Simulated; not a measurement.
# Be2Cr4O8, RPBE: a self-consistent calculation at fixed positions

Program: an electronic-structure code (development build), plane waves with its own PAW datasets. The cell is disordered. It was generated, and needn't be a real material.

## Input

Lengths are in Å, energies in eV and positions fractional. Keys for the starting density, mixing and convergence are left out.

```yaml
crystal:
  lattice:
    - [5.142617, -0.170878, 1.367012]
    - [0.214821, 5.772178, 0.00156]
    - [-0.128673, 1.261551, 4.975516]
  atoms:
    - { symbol: Be, position: [0.821268, 0.696315, 0.54938] }
    - { symbol: Be, position: [0.301831, 0.17751, 0.910033] }
    - { symbol: Cr, position: [0.939616, 0.505557, 0.997685] }
    - { symbol: Cr, position: [0.794118, 0.197849, 0.524932] }
    - { symbol: Cr, position: [0.32338, 0.152463, 0.398689] }
    - { symbol: Cr, position: [0.690881, 0.929176, 0.067237] }
    - { symbol: O, position: [0.035476, 0.955117, 0.252008] }
    - { symbol: O, position: [0.350949, 0.506311, 0.068761] }
    - { symbol: O, position: [0.106092, 0.493474, 0.424077] }
    - { symbol: O, position: [0.339351, 0.491651, 0.629728] }
    - { symbol: O, position: [0.28844, 0.755301, 0.219578] }
    - { symbol: O, position: [0.600304, 0.423301, 0.817441] }
    - { symbol: O, position: [0.556208, 0.50875, 0.30431] }
    - { symbol: O, position: [0.175772, 0.76548, 0.610652] }
kpoints:
  mp_grid: { grid: [4, 3, 4], shift: [0.0, 0.5, 0.5] }
magnetization:
  spin_polarized: false
scf:
  occupations: { method: fermi_dirac }
  lower_state_search: "off"
hamiltonian:
  pseudopotentials: { kind: paw }
  xc: rpbe
basis:
  ecutwfc: 420
```

## Result

- Free energy: -18237.2304 eV per cell, -1302.6593 eV per atom (its zero depends on the PAW datasets)
- Energy extrapolated to zero smearing: -18236.9642 eV per cell
- Valence electrons: 108
- k-points at the start of the run: 24
- Spin: not polarised

Electrons near each atom are the smooth valence density's integral over a sphere (radii in Å: Be 1.31, Cr 1.40, O 0.95). The spheres may overlap, only waves up to 11 Å⁻¹ are summed, and the values aren't ionic charges.

| Atom | Electrons |
|---|---|
| Be 1 | 1.78 |
| Be 2 | 1.70 |
| Cr 3 | 12.98 |
| Cr 4 | 13.03 |
| Cr 5 | 13.10 |
| Cr 6 | 12.93 |
| O 7 | 5.52 |
| O 8 | 5.46 |
| O 9 | 5.54 |
| O 10 | 5.44 |
| O 11 | 5.44 |
| O 12 | 5.52 |
| O 13 | 5.49 |
| O 14 | 5.45 |

Long-wave Fourier components of the smooth valence density, as its integral over the cell times exp(-iG·r), in electrons:

| h k l | d, Å | Re | Im |
|---|---|---|---|
| 0 1 0 | 5.593 | -10.6 | -5.90 |
| 1 0 0 | 5.190 | -0.01 | -2.00 |
| 0 0 1 | 4.853 | -4.94 | -16.7 |
| 0 1 1 | 4.226 | -3.20 | 6.83 |
| 1 0 1 | 4.019 | -6.79 | 15.5 |
| 1 -1 0 | 3.907 | -7.69 | 3.17 |
| 1 1 0 | 3.710 | 5.68 | 11.5 |
| 1 1 1 | 3.557 | -17.5 | 6.45 |
| 0 1 -1 | 3.282 | -10.0 | 25.3 |
| 1 0 -1 | 3.207 | 6.83 | 12.4 |
| 1 -1 -1 | 3.054 | -0.41 | 11.1 |
| 1 -1 1 | 3.033 | 2.20 | -0.60 |
| 0 2 0 | 2.796 | 17.9 | -1.30 |
| 0 2 1 | 2.737 | 19.3 | 11.4 |

This state isn't known to be the ground state.
